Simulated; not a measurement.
# CoN3O6Rb, PBE: a self-consistent calculation at fixed positions

Program: an electronic-structure code (development build), plane waves with its own PAW datasets. The cell is a known structure type with other elements put in, then strained and with its atoms displaced. It was generated, and needn't be a real material.

## Input

Lengths are in Å, energies in eV and positions fractional. Keys for the starting density, mixing and convergence are left out.

```yaml
crystal:
  lattice:
    - [3.75829, 2.14578, 2.997481]
    - [-3.709695, 2.120605, 2.955278]
    - [0.002495, -4.225808, 2.947345]
  atoms:
    - { symbol: Co, position: [0.013471, 0.026805, 0.025369] }
    - { symbol: "N", position: [0.05111, 0.096961, 0.465834] }
    - { symbol: "N", position: [0.430074, 0.010096, 0.086717] }
    - { symbol: "N", position: [0.096652, 0.475537, 0.029795] }
    - { symbol: O, position: [0.831542, 0.055668, 0.605649] }
    - { symbol: O, position: [0.594983, 0.843883, 0.079111] }
    - { symbol: O, position: [0.067012, 0.599632, 0.813883] }
    - { symbol: O, position: [0.236981, 0.076417, 0.573272] }
    - { symbol: O, position: [0.555268, 0.251899, 0.06105] }
    - { symbol: O, position: [0.069938, 0.605104, 0.246989] }
    - { symbol: Rb, position: [0.511544, 0.540361, 0.556484] }
kpoints:
  mp_grid: { grid: [4, 4, 4], shift: [0.0, 0.5, 0.5] }
magnetization:
  spin_polarized: false
scf:
  occupations: { method: fermi_dirac }
  lower_state_search: "off"
hamiltonian:
  pseudopotentials: { kind: paw }
  xc: pbe
basis:
  ecutwfc: 420
```

## Result

- Free energy: -12937.8734 eV per cell, -1176.1703 eV per atom (its zero depends on the PAW datasets)
- Energy extrapolated to zero smearing: -12937.7522 eV per cell
- Valence electrons: 77
- k-points at the start of the run: 32
- Spin: not polarised

Electrons near each atom are the smooth valence density's integral over a sphere (radii in Å: Co 1.39, N 1.02, O 0.95, Rb 1.40). The spheres may overlap, only waves up to 11 Å⁻¹ are summed, and the values aren't ionic charges.

| Atom | Electrons |
|---|---|
| Co 1 | 15.98 |
| N 2 | 6.15 |
| N 3 | 5.61 |
| N 4 | 5.63 |
| O 5 | 5.70 |
| O 6 | 5.94 |
| O 7 | 5.83 |
| O 8 | 6.22 |
| O 9 | 5.65 |
| O 10 | 5.80 |
| Rb 11 | 7.47 |

Long-wave Fourier components of the smooth valence density, as its integral over the cell times exp(-iG·r), in electrons:

| h k l | d, Å | Re | Im |
|---|---|---|---|
| 1 0 0 | 5.263 | 15.3 | -6.56 |
| 0 1 0 | 5.194 | 16.0 | -3.08 |
| 0 0 1 | 5.152 | 15.1 | -3.28 |
| 1 -1 0 | 3.734 | 8.91 | 2.77 |
| 1 0 -1 | 3.697 | 7.53 | -1.08 |
| 0 1 -1 | 3.676 | 7.09 | 3.25 |
| 1 0 1 | 3.666 | 6.36 | 1.59 |
| 1 1 0 | 3.661 | 8.21 | 2.26 |
| 0 1 1 | 3.640 | 8.92 | -0.88 |
| 1 -1 1 | 3.025 | -5.29 | 2.59 |
| 1 -1 -1 | 3.022 | -3.52 | -3.05 |
| 1 1 -1 | 3.003 | -2.85 | 2.39 |
| 1 1 1 | 2.966 | -2.46 | 9.44 |
| 2 0 0 | 2.632 | 23.3 | -14.0 |

This state isn't known to be the ground state.
